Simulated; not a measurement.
# W2Mn4O8, PBE: a self-consistent calculation at fixed positions

Program: an electronic-structure code (development build), plane waves with its own PAW datasets. The cell is a known structure type with other elements put in, then strained and with its atoms displaced. It was generated, and needn't be a real material.

## Input

Lengths are in Å, energies in eV and positions fractional. Keys for the starting density, mixing and convergence are left out.

```yaml
crystal:
  lattice:
    - [-0.023423, 4.26155, 4.301224]
    - [4.328919, 0.044211, 4.23359]
    - [4.395137, 4.260135, -0.022007]
  atoms:
    - { symbol: W, position: [0.130956, 0.117805, 0.131393] }
    - { symbol: W, position: [0.879252, 0.883164, 0.866426] }
    - { symbol: Mn, position: [0.501164, 0.501848, 0.499957] }
    - { symbol: Mn, position: [0.006493, 0.488458, 0.510364] }
    - { symbol: Mn, position: [0.496639, 0.495936, 0.996388] }
    - { symbol: Mn, position: [0.488584, 0.989415, 0.511479] }
    - { symbol: O, position: [0.255668, 0.280718, 0.247748] }
    - { symbol: O, position: [0.275573, 0.752567, 0.743057] }
    - { symbol: O, position: [0.248854, 0.269287, 0.730876] }
    - { symbol: O, position: [0.744271, 0.273743, 0.745771] }
    - { symbol: O, position: [0.710299, 0.280221, 0.247444] }
    - { symbol: O, position: [0.730319, 0.760635, 0.732563] }
    - { symbol: O, position: [0.264437, 0.721064, 0.255581] }
    - { symbol: O, position: [0.727944, 0.732096, 0.280638] }
kpoints:
  mp_grid: { grid: [4, 4, 4], shift: [0.5, 0.5, 0.0] }
magnetization:
  spin_polarized: false
scf:
  occupations: { method: fermi_dirac }
  lower_state_search: "off"
hamiltonian:
  pseudopotentials: { kind: paw }
  xc: pbe
basis:
  ecutwfc: 420
```

## Result

- Free energy: -40896.7339 eV per cell, -2921.1953 eV per atom (its zero depends on the PAW datasets)
- Energy extrapolated to zero smearing: -40896.2989 eV per cell
- Valence electrons: 136
- k-points at the start of the run: 32
- Spin: not polarised

Electrons near each atom are the smooth valence density's integral over a sphere (radii in Å: W 1.40, Mn 1.40, O 0.95). The spheres may overlap, only waves up to 11 Å⁻¹ are summed, and the values aren't ionic charges.

| Atom | Electrons |
|---|---|
| W 1 | 12.61 |
| W 2 | 12.70 |
| Mn 3 | 14.87 |
| Mn 4 | 14.79 |
| Mn 5 | 14.99 |
| Mn 6 | 14.86 |
| O 7 | 5.71 |
| O 8 | 5.74 |
| O 9 | 5.70 |
| O 10 | 5.74 |
| O 11 | 5.65 |
| O 12 | 5.69 |
| O 13 | 5.72 |
| O 14 | 5.66 |

Long-wave Fourier components of the smooth valence density, as its integral over the cell times exp(-iG·r), in electrons:

| h k l | d, Å | Re | Im |
|---|---|---|---|
| 1 0 0 | 4.996 | -15.2 | -2.22 |
| 0 0 1 | 4.992 | -14.0 | 2.13 |
| 1 1 1 | 4.961 | 14.2 | 1.84 |
| 0 1 0 | 4.892 | -14.5 | -0.16 |
| 0 1 1 | 4.373 | 0.09 | 0.59 |
| 1 1 0 | 4.277 | 1.15 | -2.31 |
| 1 0 1 | 4.238 | -1.02 | 1.06 |
| 1 0 -1 | 3.090 | 15.2 | -0.85 |
| 1 1 2 | 3.059 | -15.0 | 2.66 |
| 1 -1 0 | 3.028 | 15.2 | 2.09 |
| 2 1 1 | 3.027 | -15.1 | -2.81 |
| 1 2 1 | 3.026 | -15.2 | -0.27 |
| 0 1 -1 | 2.994 | 14.6 | -3.66 |
| 0 1 2 | 2.644 | -26.9 | -0.83 |

This state isn't known to be the ground state.
